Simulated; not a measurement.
# Ru2, a composed functional: a self-consistent calculation at fixed positions

Program: an electronic-structure code (development build), plane waves with its own PAW datasets. The cell matches entry 9017842 of the Crystallography Open Database, at 0.996 times its volume per atom.

## Input

Lengths are in Å, energies in eV and positions fractional. Keys for the starting density, mixing and convergence are left out.

```yaml
crystal:
  lattice:
    - [1.350879, 2.33979, 0.0]
    - [-1.350879, 2.33979, 0.0]
    - [0.0, 0.0, 4.275504]
  atoms:
    - { symbol: Ru, position: [0.33333, 0.33334, 0.25] }
    - { symbol: Ru, position: [0.66666, 0.66667, 0.75] }
kpoints:
  mp_grid: { grid: [8, 8, 4], shift: [0.0, 0.0, 0.0] }
magnetization:
  spin_polarized: false
scf:
  occupations: { method: fermi_dirac }
  lower_state_search: "off"
hamiltonian:
  pseudopotentials: { kind: paw }
  xc: { exchange: { rpw86: 0.15, pbe: 0.85 }, correlation: lyp }
basis:
  ecutwfc: 420
```

## Result

- Free energy: -11764.5601 eV per cell, -5882.2801 eV per atom (its zero depends on the PAW datasets)
- Energy extrapolated to zero smearing: -11764.5396 eV per cell
- Valence electrons: 32
- k-points at the start of the run: 30
- Spin: not polarised

Electrons near each atom are the smooth valence density's integral over a sphere (radii in Å: Ru 1.40). The spheres may overlap, only waves up to 11 Å⁻¹ are summed, and the values aren't ionic charges.

| Atom | Electrons |
|---|---|
| Ru 1 | 15.47 |
| Ru 2 | 15.47 |

Long-wave Fourier components of the smooth valence density, as its integral over the cell times exp(-iG·r), in electrons:

| h k l | d, Å | Re | Im |
|---|---|---|---|
| 0 1 0 | 2.340 | -7.29 | 0.00 |
| 1 0 0 | 2.340 | -7.29 | 0.00 |
| 1 1 0 | 2.340 | -7.29 | 0.00 |
| 0 0 2 | 2.138 | -12.8 | 0.00 |
| 0 1 1 | 2.053 | -10.4 | 0.00 |
| 0 1 -1 | 2.053 | 10.4 | 0.00 |
| 1 0 1 | 2.053 | -10.4 | 0.00 |
| 1 0 -1 | 2.053 | 10.4 | 0.00 |
| 1 1 1 | 2.053 | 10.4 | 0.00 |
| 1 1 -1 | 2.053 | -10.4 | 0.00 |
| 0 1 2 | 1.578 | 3.53 | 0.00 |
| 0 1 -2 | 1.578 | 3.53 | 0.00 |
| 1 0 2 | 1.578 | 3.53 | 0.00 |
| 1 0 -2 | 1.578 | 3.53 | 0.00 |

This state isn't known to be the ground state.
